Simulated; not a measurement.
# Rb2Ga2H8, r2SCAN with spin-orbit coupling: a self-consistent calculation at fixed positions

Program: an electronic-structure code (development build), plane waves with its own PAW datasets. The cell is a known structure type with other elements put in, then strained and with its atoms displaced. It was generated, and needn't be a real material.

## Input

Lengths are in Å, energies in eV and positions fractional. Keys for the starting density, mixing and convergence are left out.

```yaml
crystal:
  lattice:
    - [-0.022647, 5.218834, -0.019726]
    - [5.222045, -0.022647, -0.012718]
    - [2.609628, 2.613494, -4.080742]
  atoms:
    - { symbol: Rb, position: [0.228611, 0.216136, 0.551006] }
    - { symbol: Rb, position: [0.775506, 0.75095, 0.47917] }
    - { symbol: Ga, position: [0.492461, 0.982117, 0.007851] }
    - { symbol: Ga, position: [0.998532, 0.500504, 0.003444] }
    - { symbol: H, position: [0.438437, 0.204715, 0.839023] }
    - { symbol: H, position: [0.802892, 0.298109, 0.15712] }
    - { symbol: H, position: [0.695234, 0.939908, 0.846047] }
    - { symbol: H, position: [0.050595, 0.539997, 0.152709] }
    - { symbol: H, position: [0.541514, 0.039346, 0.163625] }
    - { symbol: H, position: [0.215905, 0.444319, 0.833238] }
    - { symbol: H, position: [0.301147, 0.799067, 0.14895] }
    - { symbol: H, position: [0.94607, 0.693113, 0.867269] }
kpoints:
  mp_grid: { grid: [4, 4, 5], shift: [0.0, 0.0, 0.5] }
magnetization:
  noncollinear: true
  spin_orbit: true
scf:
  occupations: { method: gaussian, width: 0.0189 }
hamiltonian:
  pseudopotentials: { kind: paw_fr }
  xc: r2scan
basis:
  ecutwfc: 500
```

## Result

- Free energy: -14226.8358 eV per cell, -1185.5697 eV per atom (its zero depends on the PAW datasets)
- Energy extrapolated to zero smearing: -14226.8358 eV per cell
- Valence electrons: 52
- k-points at the start of the run: 42
- Spin: spinor wavefunctions, with every site's spin moment under 0.01 μB

Electrons near each atom are the smooth valence density's integral over a sphere (radii in Å: Rb 1.40, Ga 1.40, H 0.66). The spheres may overlap, only waves up to 11 Å⁻¹ are summed, and the values aren't ionic charges.

| Atom | Electrons |
|---|---|
| Rb 1 | 7.56 |
| Rb 2 | 7.56 |
| Ga 3 | 14.77 |
| Ga 4 | 14.85 |
| H 5 | 0.97 |
| H 6 | 1.17 |
| H 7 | 1.11 |
| H 8 | 1.19 |
| H 9 | 1.05 |
| H 10 | 0.97 |
| H 11 | 1.33 |
| H 12 | 1.23 |

Long-wave Fourier components of the smooth valence density, as its integral over the cell times exp(-iG·r), in electrons:

| h k l | d, Å | Re | Im |
|---|---|---|---|
| 1 0 1 | 4.407 | 1.12 | -0.36 |
| 0 1 1 | 4.403 | 1.37 | 1.07 |
| 0 1 0 | 4.384 | 1.17 | 1.39 |
| 1 0 0 | 4.376 | 1.68 | -0.56 |
| 0 0 1 | 4.064 | 13.9 | 0.26 |
| 1 -1 0 | 3.707 | -13.1 | -0.58 |
| 1 1 1 | 3.675 | -13.2 | -1.20 |
| 1 -1 1 | 2.742 | -25.8 | 5.19 |
| 1 1 2 | 2.738 | -25.9 | -2.03 |
| 1 -1 -1 | 2.736 | -25.9 | -2.74 |
| 1 1 0 | 2.714 | -25.8 | 0.21 |
| 0 2 1 | 2.611 | 23.3 | 1.99 |
| 2 0 1 | 2.609 | 23.5 | -0.45 |
| 1 0 2 | 2.412 | -1.59 | 0.58 |

This state isn't known to be the ground state.
